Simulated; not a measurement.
# Si4P8, a composed functional: a self-consistent calculation at fixed positions

Program: an electronic-structure code (development build), plane waves with its own PAW datasets. The cell is a known structure type with other elements put in, at an estimated volume. It was generated, and needn't be a real material.

## Input

Lengths are in Å, energies in eV and positions fractional. Keys for the starting density, mixing and convergence are left out.

```yaml
crystal:
  lattice:
    - [5.092964, 0.0, 0.0]
    - [0.0, 5.610745, 0.0]
    - [0.0, 0.0, 9.041589]
  atoms:
    - { symbol: Si, position: [0.234, 0.0083, 0.1311] }
    - { symbol: Si, position: [0.266, 0.9917, 0.6311] }
    - { symbol: Si, position: [0.734, 0.4917, 0.8689] }
    - { symbol: Si, position: [0.766, 0.5083, 0.3689] }
    - { symbol: P, position: [0.971, 0.083, 0.982] }
    - { symbol: P, position: [0.529, 0.917, 0.482] }
    - { symbol: P, position: [0.471, 0.417, 0.018] }
    - { symbol: P, position: [0.029, 0.583, 0.518] }
    - { symbol: P, position: [0.067, 0.246, 0.279] }
    - { symbol: P, position: [0.433, 0.754, 0.779] }
    - { symbol: P, position: [0.567, 0.254, 0.721] }
    - { symbol: P, position: [0.933, 0.746, 0.221] }
kpoints:
  mp_grid: { grid: [4, 3, 2], shift: [0.0, 0.0, 0.5] }
magnetization:
  spin_polarized: false
scf:
  occupations: { method: cold, width: 0.0362 }
  lower_state_search: "off"
hamiltonian:
  pseudopotentials: { kind: paw }
  xc: { exchange: slater, correlation: none }
basis:
  ecutwfc: 420
```

## Result

- Free energy: -7858.7755 eV per cell, -654.8980 eV per atom (its zero depends on the PAW datasets)
- Energy extrapolated to zero smearing: -7858.7750 eV per cell
- Valence electrons: 56
- k-points at the start of the run: 6
- Spin: not polarised

Electrons near each atom are the smooth valence density's integral over a sphere (radii in Å: Si 1.40, P 1.39). The spheres may overlap, only waves up to 11 Å⁻¹ are summed, and the values aren't ionic charges.

| Atom | Electrons |
|---|---|
| Si 1 | 4.00 |
| Si 2 | 4.00 |
| Si 3 | 4.00 |
| Si 4 | 4.00 |
| P 5 | 4.47 |
| P 6 | 4.47 |
| P 7 | 4.47 |
| P 8 | 4.47 |
| P 9 | 4.49 |
| P 10 | 4.49 |
| P 11 | 4.49 |
| P 12 | 4.49 |

Long-wave Fourier components of the smooth valence density, as its integral over the cell times exp(-iG·r), in electrons:

| h k l | d, Å | Re | Im |
|---|---|---|---|
| 0 1 1 | 4.767 | 0.00 | -4.49 |
| 0 1 -1 | 4.767 | 0.00 | -4.49 |
| 0 0 2 | 4.521 | -0.06 | 0.00 |
| 1 0 1 | 4.437 | 0.00 | -10.3 |
| 1 0 -1 | 4.437 | 0.00 | 10.3 |
| 1 1 0 | 3.771 | 0.00 | -5.33 |
| 1 -1 0 | 3.771 | 0.00 | -5.33 |
| 0 1 2 | 3.520 | 0.00 | -4.20 |
| 0 1 -2 | 3.520 | 0.00 | 4.20 |
| 1 1 1 | 3.481 | 8.20 | 3.97 |
| 1 1 -1 | 3.481 | 8.20 | -3.97 |
| 1 -1 1 | 3.481 | 8.20 | -3.97 |
| 1 -1 -1 | 3.481 | 8.20 | 3.97 |
| 1 0 2 | 3.381 | -4.69 | 0.00 |

This state isn't known to be the ground state.
